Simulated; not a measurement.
# K2Sn2As2, r2SCAN: a self-consistent calculation at fixed positions

Program: an electronic-structure code (development build), plane waves with its own PAW datasets. The cell is strained, with displaced atoms. It was generated, and needn't be a real material.

## Input

Lengths are in Å, energies in eV and positions fractional. Keys for the starting density, mixing and convergence are left out.

```yaml
crystal:
  lattice:
    - [4.128409, 0.012864, -0.025295]
    - [-2.053064, 3.606883, -0.005873]
    - [-0.079031, -0.066815, 12.969124]
  atoms:
    - { symbol: K, position: [0.338191, 0.655328, 0.022152] }
    - { symbol: K, position: [0.64369, 0.290602, 0.511483] }
    - { symbol: Sn, position: [0.015486, 0.036959, 0.290265] }
    - { symbol: Sn, position: [0.955161, 0.97907, 0.777221] }
    - { symbol: As, position: [0.338495, 0.62237, 0.661202] }
    - { symbol: As, position: [0.706252, 0.355768, 0.184931] }
kpoints:
  mp_grid: { grid: [5, 5, 2], shift: [0.0, 0.0, 0.0] }
magnetization:
  spin_polarized: false
scf:
  occupations: { method: gaussian, width: 0.2384 }
  lower_state_search: "off"
hamiltonian:
  pseudopotentials: { kind: paw }
  xc: r2scan
basis:
  ecutwfc: 500
```

## Result

- Free energy: -24893.8782 eV per cell, -4148.9797 eV per atom (its zero depends on the PAW datasets)
- Energy extrapolated to zero smearing: -24893.8777 eV per cell
- Valence electrons: 76
- k-points at the start of the run: 26
- Spin: not polarised

Electrons near each atom are the smooth valence density's integral over a sphere (radii in Å: K 1.40, Sn 1.40, As 1.40). The spheres may overlap, only waves up to 11 Å⁻¹ are summed, and the values aren't ionic charges.

| Atom | Electrons |
|---|---|
| K 1 | 7.85 |
| K 2 | 7.88 |
| Sn 3 | 12.19 |
| Sn 4 | 12.12 |
| As 5 | 14.06 |
| As 6 | 14.09 |

Long-wave Fourier components of the smooth valence density, as the integral over the cell of the density times exp(-iG·r), in electrons:

| h k l | d, Å | Re | Im |
|---|---|---|---|
| 0 0 1 | 12.968 | -3.10 | -1.34 |
| 0 0 2 | 6.484 | -22.6 | -15.5 |
| 0 0 3 | 4.323 | 2.25 | 2.60 |
| 0 1 0 | 3.613 | -1.33 | -2.80 |
| 1 0 0 | 3.594 | 2.71 | 2.54 |
| 1 -1 0 | 3.575 | 3.65 | 5.14 |
| 0 1 -1 | 3.490 | 15.9 | 3.19 |
| 1 0 -1 | 3.477 | -11.8 | 2.89 |
| 0 1 1 | 3.471 | -17.7 | 3.49 |
| 1 -1 -1 | 3.451 | 15.5 | -3.94 |
| 1 0 1 | 3.450 | 15.0 | -1.49 |
| 1 -1 1 | 3.442 | -17.4 | 4.47 |
| 0 0 4 | 3.242 | 13.5 | 1.67 |
| 0 1 -2 | 3.170 | -13.2 | -17.3 |

This state isn't known to be the ground state.
